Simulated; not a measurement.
# Fe12Si4, a composed functional: a self-consistent calculation at fixed positions

Program: an electronic-structure code (development build), plane waves with its own PAW datasets. The cell is a slab in vacuum. It was generated, and needn't be a real material.

## Input

Lengths are in Å, energies in eV and positions fractional. Keys for the starting density, mixing and convergence are left out.

```yaml
crystal:
  lattice:
    - [3.87486, 0.0, 0.0]
    - [-1.935494, 3.426229, 0.0]
    - [0.0, 0.0, 24.676702]
  atoms:
    - { symbol: Fe, position: [0.465162, 0.52828, 0.00769] }
    - { symbol: Fe, position: [0.07753, 0.894998, 0.133874] }
    - { symbol: Fe, position: [0.81277, 0.288557, 0.266323] }
    - { symbol: Fe, position: [0.55945, 0.714292, 0.405095] }
    - { symbol: Fe, position: [0.457639, 0.567798, 0.108526] }
    - { symbol: Fe, position: [0.119552, 0.975703, 0.246473] }
    - { symbol: Fe, position: [0.783402, 0.364734, 0.368277] }
    - { symbol: Fe, position: [0.585303, 0.769418, 0.499004] }
    - { symbol: Fe, position: [0.088849, 0.896783, 0.052862] }
    - { symbol: Fe, position: [0.768112, 0.245912, 0.172641] }
    - { symbol: Fe, position: [0.446221, 0.565158, 0.303396] }
    - { symbol: Fe, position: [0.208325, 0.085582, 0.438722] }
    - { symbol: Si, position: [0.81612, 0.303552, 0.082827] }
    - { symbol: Si, position: [0.459191, 0.610776, 0.211325] }
    - { symbol: Si, position: [0.182224, 0.929022, 0.32882] }
    - { symbol: Si, position: [0.829912, 0.328992, 0.452528] }
kpoints:
  mp_grid: { grid: [5, 5, 1], shift: [0.0, 0.5, 0.0] }
magnetization:
  spin_polarized: false
scf:
  occupations: { method: gaussian, width: 0.0154 }
  lower_state_search: "off"
hamiltonian:
  pseudopotentials: { kind: paw }
  xc: { exchange: slater, correlation: none }
basis:
  ecutwfc: 420
```

## Result

- Free energy: -54620.3893 eV per cell, -3413.7743 eV per atom (its zero depends on the PAW datasets)
- Energy extrapolated to zero smearing: -54620.3869 eV per cell
- Valence electrons: 208
- k-points at the start of the run: 13
- Spin: not polarised

Electrons near each atom are the smooth valence density's integral over a sphere (radii in Å: Fe 1.40, Si 1.40). The spheres may overlap, only waves up to 11 Å⁻¹ are summed, and the values aren't ionic charges.

| Atom | Electrons |
|---|---|
| Fe 1 | 15.33 |
| Fe 2 | 16.77 |
| Fe 3 | 16.58 |
| Fe 4 | 16.47 |
| Fe 5 | 16.60 |
| Fe 6 | 16.72 |
| Fe 7 | 16.67 |
| Fe 8 | 15.55 |
| Fe 9 | 16.56 |
| Fe 10 | 16.37 |
| Fe 11 | 16.62 |
| Fe 12 | 16.42 |
| Si 13 | 4.33 |
| Si 14 | 3.98 |
| Si 15 | 4.40 |
| Si 16 | 4.48 |

Long-wave Fourier components of the smooth valence density, as its integral over the cell times exp(-iG·r), in electrons:

| h k l | d, Å | Re | Im |
|---|---|---|---|
| 0 0 1 | 24.677 | -1.05 | -126 |
| 0 0 2 | 12.338 | 8.29 | -1.22 |
| 0 0 3 | 8.226 | -1.71 | -39.4 |
| 0 0 4 | 6.169 | 6.28 | -2.36 |
| 0 0 5 | 4.935 | -7.44 | -22.2 |
| 0 0 6 | 4.113 | -6.59 | 14.6 |
| 0 0 7 | 3.525 | 25.3 | 13.0 |
| 0 1 0 | 3.426 | -5.22 | 12.0 |
| 0 1 1 | 3.394 | -11.6 | 4.53 |
| 0 1 -1 | 3.394 | 2.11 | -0.15 |
| 1 0 0 | 3.374 | -14.5 | 4.71 |
| 1 -1 0 | 3.372 | 30.0 | -1.43 |
| 1 0 1 | 3.343 | 22.2 | -19.3 |
| 1 0 -1 | 3.343 | 6.87 | -12.2 |

This state isn't known to be the ground state.
